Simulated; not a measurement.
# Ga3LaPd2, r2SCAN: a self-consistent calculation at fixed positions

Program: an electronic-structure code (development build), plane waves with its own PAW datasets. The cell is a slab in vacuum. It was generated, and needn't be a real material.

## Input

Lengths are in Å, energies in eV and positions fractional. Keys for the starting density, mixing and convergence are left out.

```yaml
crystal:
  lattice:
    - [6.916668, 0.0, 0.0]
    - [-2.226602, -5.010131, 0.0]
    - [0.0, 0.0, 13.393323]
  atoms:
    - { symbol: Ga, position: [0.436656, 0.928495, 0.019404] }
    - { symbol: Ga, position: [0.462375, 0.472064, 0.018517] }
    - { symbol: Ga, position: [0.62132, 0.221745, 0.169666] }
    - { symbol: La, position: [0.897044, 0.914365, 0.03767] }
    - { symbol: Pd, position: [0.073771, 0.487234, 0.116541] }
    - { symbol: Pd, position: [0.246127, 0.117088, 0.182677] }
kpoints:
  mp_grid: { grid: [3, 4, 1], shift: [0.5, 0.5, 0.0] }
magnetization:
  spin_polarized: false
scf:
  occupations: { method: fermi_dirac, width: 0.0464 }
  lower_state_search: "off"
hamiltonian:
  pseudopotentials: { kind: paw }
  xc: r2scan
basis:
  ecutwfc: 500
```

## Result

- Free energy: -31604.9627 eV per cell, -5267.4938 eV per atom (its zero depends on the PAW datasets)
- Energy extrapolated to zero smearing: -31604.9597 eV per cell
- Valence electrons: 86
- k-points at the start of the run: 6
- Spin: not polarised

Electrons near each atom are the smooth valence density's integral over a sphere (radii in Å: Ga 1.40, La 1.40, Pd 1.40). The spheres may overlap, only waves up to 11 Å⁻¹ are summed, and the values aren't ionic charges.

| Atom | Electrons |
|---|---|
| Ga 1 | 11.89 |
| Ga 2 | 11.85 |
| Ga 3 | 11.86 |
| La 4 | 8.14 |
| Pd 5 | 17.10 |
| Pd 6 | 17.19 |

Long-wave Fourier components of the smooth valence density, as its integral over the cell times exp(-iG·r), in electrons:

| h k l | d, Å | Re | Im |
|---|---|---|---|
| 0 0 1 | 13.393 | 61.7 | -44.5 |
| 0 0 2 | 6.697 | 15.4 | -48.4 |
| 1 0 0 | 6.321 | -9.43 | -17.8 |
| 1 0 1 | 5.716 | -21.0 | -12.1 |
| 1 0 -1 | 5.716 | 2.90 | -8.99 |
| 1 -1 0 | 5.050 | -4.67 | -7.62 |
| 0 1 0 | 5.010 | 3.01 | -15.9 |
| 1 -1 1 | 4.725 | -13.1 | 5.52 |
| 1 -1 -1 | 4.725 | 6.88 | -5.19 |
| 0 1 1 | 4.693 | -19.1 | -7.18 |
| 0 1 -1 | 4.693 | 17.2 | -0.92 |
| 1 0 2 | 4.596 | -21.0 | -2.36 |
| 1 0 -2 | 4.596 | 1.12 | 6.73 |
| 0 0 3 | 4.464 | -8.05 | -19.1 |

This state isn't known to be the ground state.
